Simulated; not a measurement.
# Ca3Ga2O8, r2SCAN: a self-consistent calculation at fixed positions

Program: an electronic-structure code (development build), plane waves with its own PAW datasets. The cell is a known structure type with other elements put in, at an estimated volume. It was generated, and needn't be a real material.

## Input

Lengths are in Å, energies in eV and positions fractional. Keys for the starting density, mixing and convergence are left out.

```yaml
crystal:
  lattice:
    - [5.309133, 0.0, 0.0]
    - [-2.654566, 4.597845, 0.0]
    - [-2.654566, 1.532615, 6.297532]
  atoms:
    - { symbol: Ca, position: [0.0, 0.0, 0.0] }
    - { symbol: Ca, position: [0.20359, 0.79641, 0.61077] }
    - { symbol: Ca, position: [0.79641, 0.20359, 0.38923] }
    - { symbol: Ga, position: [0.40508, 0.59492, 0.21524] }
    - { symbol: Ga, position: [0.59492, 0.40508, 0.78476] }
    - { symbol: O, position: [0.32372, 0.67628, 0.97116] }
    - { symbol: O, position: [0.67628, 0.32372, 0.02884] }
    - { symbol: O, position: [0.27321, 0.24792, 0.2985] }
    - { symbol: O, position: [0.75208, 0.72679, 0.2985] }
    - { symbol: O, position: [0.27321, 0.72679, 0.2985] }
    - { symbol: O, position: [0.24792, 0.27321, 0.7015] }
    - { symbol: O, position: [0.72679, 0.75208, 0.7015] }
    - { symbol: O, position: [0.72679, 0.27321, 0.7015] }
kpoints:
  mp_grid: { grid: [4, 4, 3], shift: [0.0, 0.0, 0.0] }
magnetization:
  spin_polarized: false
scf:
  occupations: { method: tetrahedron }
  lower_state_search: "off"
hamiltonian:
  pseudopotentials: { kind: paw }
  xc: r2scan
basis:
  ecutwfc: 500
```

## Result

- Free energy: -17587.0617 eV per cell, -1352.8509 eV per atom (its zero depends on the PAW datasets)
- Valence electrons: 104
- k-points at the start of the run: 17
- Spin: not polarised

Electrons near each atom are the smooth valence density's integral over a sphere (radii in Å: Ca 1.40, Ga 1.40, O 0.95). The spheres may overlap, only waves up to 11 Å⁻¹ are summed, and the values aren't ionic charges.

| Atom | Electrons |
|---|---|
| Ca 1 | 8.39 |
| Ca 2 | 8.42 |
| Ca 3 | 8.42 |
| Ga 4 | 17.56 |
| Ga 5 | 17.56 |
| O 6 | 5.85 |
| O 7 | 5.85 |
| O 8 | 5.84 |
| O 9 | 5.84 |
| O 10 | 5.84 |
| O 11 | 5.84 |
| O 12 | 5.84 |
| O 13 | 5.84 |

Long-wave Fourier components of the smooth valence density, as its integral over the cell times exp(-iG·r), in electrons:

| h k l | d, Å | Re | Im |
|---|---|---|---|
| 0 0 1 | 6.298 | 1.51 | 0.00 |
| 0 1 0 | 4.467 | -13.8 | 0.00 |
| 1 0 0 | 4.467 | -13.8 | 0.00 |
| 1 -1 -1 | 4.467 | -13.8 | 0.00 |
| 0 1 1 | 4.134 | 7.31 | 0.00 |
| 1 0 -1 | 4.134 | 7.31 | 0.00 |
| 1 -1 0 | 4.134 | 7.31 | 0.00 |
| 0 1 -1 | 3.295 | -13.7 | 0.00 |
| 1 0 1 | 3.295 | -13.7 | 0.00 |
| 1 -1 -2 | 3.295 | -13.7 | 0.00 |
| 0 0 2 | 3.149 | -23.0 | 0.00 |
| 0 1 2 | 2.919 | 24.2 | 0.00 |
| 1 0 -2 | 2.919 | 24.2 | 0.00 |
| 1 -1 1 | 2.919 | 24.2 | 0.00 |

This state isn't known to be the ground state.
